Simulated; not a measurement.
# Se4Cu2O10, r2SCAN +U: a self-consistent calculation at fixed positions

Program: an electronic-structure code (development build), plane waves with its own PAW datasets. The cell is strained, with displaced atoms. It was generated, and needn't be a real material.

## Input

Lengths are in Å, energies in eV and positions fractional. Keys for the starting density, mixing and convergence are left out.

```yaml
crystal:
  lattice:
    - [-0.002126, 4.780088, 0.001001]
    - [6.082633, -2.392748, -0.003406]
    - [2.937167, -0.002828, -7.280975]
  atoms:
    - { symbol: Se, position: [0.192194, 0.259421, 0.164349] }
    - { symbol: Se, position: [0.972341, 0.71277, 0.329486] }
    - { symbol: Se, position: [0.770976, 0.737976, 0.836317] }
    - { symbol: Se, position: [0.065088, 0.274212, 0.695703] }
    - { symbol: Cu, position: [0.497797, 0.017658, 0.490562] }
    - { symbol: Cu, position: [0.537884, 0.003842, 0.027698] }
    - { symbol: O, position: [0.876094, 0.017299, 0.246227] }
    - { symbol: O, position: [0.087634, 0.992669, 0.746631] }
    - { symbol: O, position: [0.375293, 0.239775, 0.361335] }
    - { symbol: O, position: [0.187585, 0.757944, 0.15512] }
    - { symbol: O, position: [0.551565, 0.747393, 0.650462] }
    - { symbol: O, position: [0.86718, 0.247742, 0.863359] }
    - { symbol: O, position: [0.421335, 0.257799, 0.025822] }
    - { symbol: O, position: [0.179802, 0.751941, 0.499732] }
    - { symbol: O, position: [0.576169, 0.738883, 0.982999] }
    - { symbol: O, position: [0.823814, 0.19832, 0.538277] }
kpoints:
  mp_grid: { grid: [4, 3, 3], shift: [0.5, 0.0, 0.0] }
magnetization:
  spin_polarized: false
scf:
  occupations: { method: fermi_dirac }
  lower_state_search: "off"
hamiltonian:
  pseudopotentials: { kind: paw }
  xc: r2scan
  hubbard:
    projectors: all-electron-ortho-atomic
    sites: [{ species: Cu, l: d, u_eff: 5.45 }]
basis:
  ecutwfc: 500
```

## Result

- Free energy: -40839.3890 eV per cell, -2552.4618 eV per atom (its zero depends on the PAW datasets)
- Energy extrapolated to zero smearing: -40839.3443 eV per cell
- Valence electrons: 162
- k-points at the start of the run: 18
- Spin: not polarised

Electrons near each atom are the smooth valence density's integral over a sphere (radii in Å: Se 1.40, Cu 1.40, O 0.95). The spheres may overlap, only waves up to 11 Å⁻¹ are summed, and the values aren't ionic charges.

| Atom | Electrons |
|---|---|
| Se 1 | 17.44 |
| Se 2 | 16.54 |
| Se 3 | 17.53 |
| Se 4 | 16.99 |
| Cu 5 | 20.26 |
| Cu 6 | 19.57 |
| O 7 | 5.81 |
| O 8 | 5.90 |
| O 9 | 5.79 |
| O 10 | 5.93 |
| O 11 | 5.70 |
| O 12 | 6.01 |
| O 13 | 5.99 |
| O 14 | 5.79 |
| O 15 | 6.11 |
| O 16 | 5.84 |

Eigenvalues of the Hubbard occupation matrices (for one spin):

- Cu 5 3d: 0.70 0.98 0.99 0.99 0.99
- Cu 6 3d: 0.85 0.98 0.99 0.99 1.00

Long-wave Fourier components of the smooth valence density, as its integral over the cell times exp(-iG·r), in electrons:

| h k l | d, Å | Re | Im |
|---|---|---|---|
| 0 0 1 | 7.280 | 2.85 | -2.35 |
| 0 1 0 | 5.639 | 40.0 | -2.67 |
| 0 1 1 | 5.584 | -1.59 | -4.32 |
| 1 -1 0 | 4.402 | -4.50 | 8.54 |
| 1 0 0 | 4.400 | -1.76 | -0.61 |
| 1 -1 -1 | 4.038 | 38.1 | 0.40 |
| 1 0 1 | 4.035 | -30.3 | 9.01 |
| 0 1 -1 | 3.819 | -0.78 | 2.46 |
| 0 1 2 | 3.768 | 1.22 | -5.67 |
| 0 0 2 | 3.640 | 7.81 | -3.71 |
| 1 -1 1 | 3.544 | -4.57 | 15.1 |
| 1 0 -1 | 3.544 | 8.20 | 3.55 |
| 1 -2 -1 | 3.073 | -26.2 | -3.01 |
| 1 1 1 | 3.070 | 19.2 | 1.01 |

This state isn't known to be the ground state.
